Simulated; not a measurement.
# AgDy, a composed functional: a self-consistent calculation at fixed positions

Program: an electronic-structure code (development build), plane waves with its own PAW datasets. The cell is a known structure type with other elements put in, at an estimated volume. It was generated, and needn't be a real material.

## Input

Lengths are in Å, energies in eV and positions fractional. Keys for the starting density, mixing and convergence are left out.

```yaml
crystal:
  lattice:
    - [3.655171, 0.0, 0.0]
    - [0.0, 3.655171, 0.0]
    - [0.0, 0.0, 3.655171]
  atoms:
    - { symbol: Ag, position: [0.0, 0.0, 0.0] }
    - { symbol: Dy, position: [0.5, 0.5, 0.5] }
kpoints:
  mp_grid: { grid: [3, 3, 3], shift: [0, 0, 0] }
magnetization:
  spin_polarized: false
scf:
  occupations: { method: fermi_dirac }
hamiltonian:
  pseudopotentials: { kind: paw }
  xc: { preset: r2scan0, exx: 0.292 }
basis:
  ecutwfc: 500
```

## Result

The hybrid ran on the mesh above. Its free energy and density were then corrected to a 5×5×5 mesh, by adding the change that an r2SCAN run showed between the two meshes.

- Free energy: -18211.0979 eV per cell, -9105.5489 eV per atom (its zero depends on the PAW datasets)
- Valence electrons: 39
- Spin: not polarised

Electrons near each atom are the smooth valence density's integral over a sphere (radii in Å: Ag 1.40, Dy 1.40). The spheres may overlap, only waves up to 11 Å⁻¹ are summed, and the values aren't ionic charges.

| Atom | Electrons |
|---|---|
| Ag 1 | 18.21 |
| Dy 2 | 17.89 |

Long-wave Fourier components of the smooth valence density, as its integral over the cell times exp(-iG·r), in electrons:

| h k l | d, Å | Re | Im |
|---|---|---|---|
| 0 1 0 | 3.655 | -0.03 | 0.00 |
| 0 1 1 | 2.585 | 22.6 | 0.00 |
| 0 1 -1 | 2.585 | 22.6 | 0.00 |
| 1 0 1 | 2.585 | 22.6 | 0.00 |
| 1 0 -1 | 2.585 | 22.6 | 0.00 |
| 1 1 0 | 2.585 | 22.5 | 0.00 |
| 1 -1 0 | 2.585 | 22.6 | 0.00 |
| 1 1 1 | 2.110 | -0.49 | 0.00 |
| 1 1 -1 | 2.110 | -0.49 | 0.00 |
| 1 -1 1 | 2.110 | -0.51 | 0.00 |
| 1 -1 -1 | 2.110 | -0.51 | 0.00 |
| 0 0 2 | 1.828 | 15.1 | 0.00 |
| 0 2 0 | 1.828 | 15.1 | 0.00 |
| 2 0 0 | 1.828 | 15.2 | 0.00 |

A later search on this cell and these settings reached a lower state, so the state above isn't the ground state.
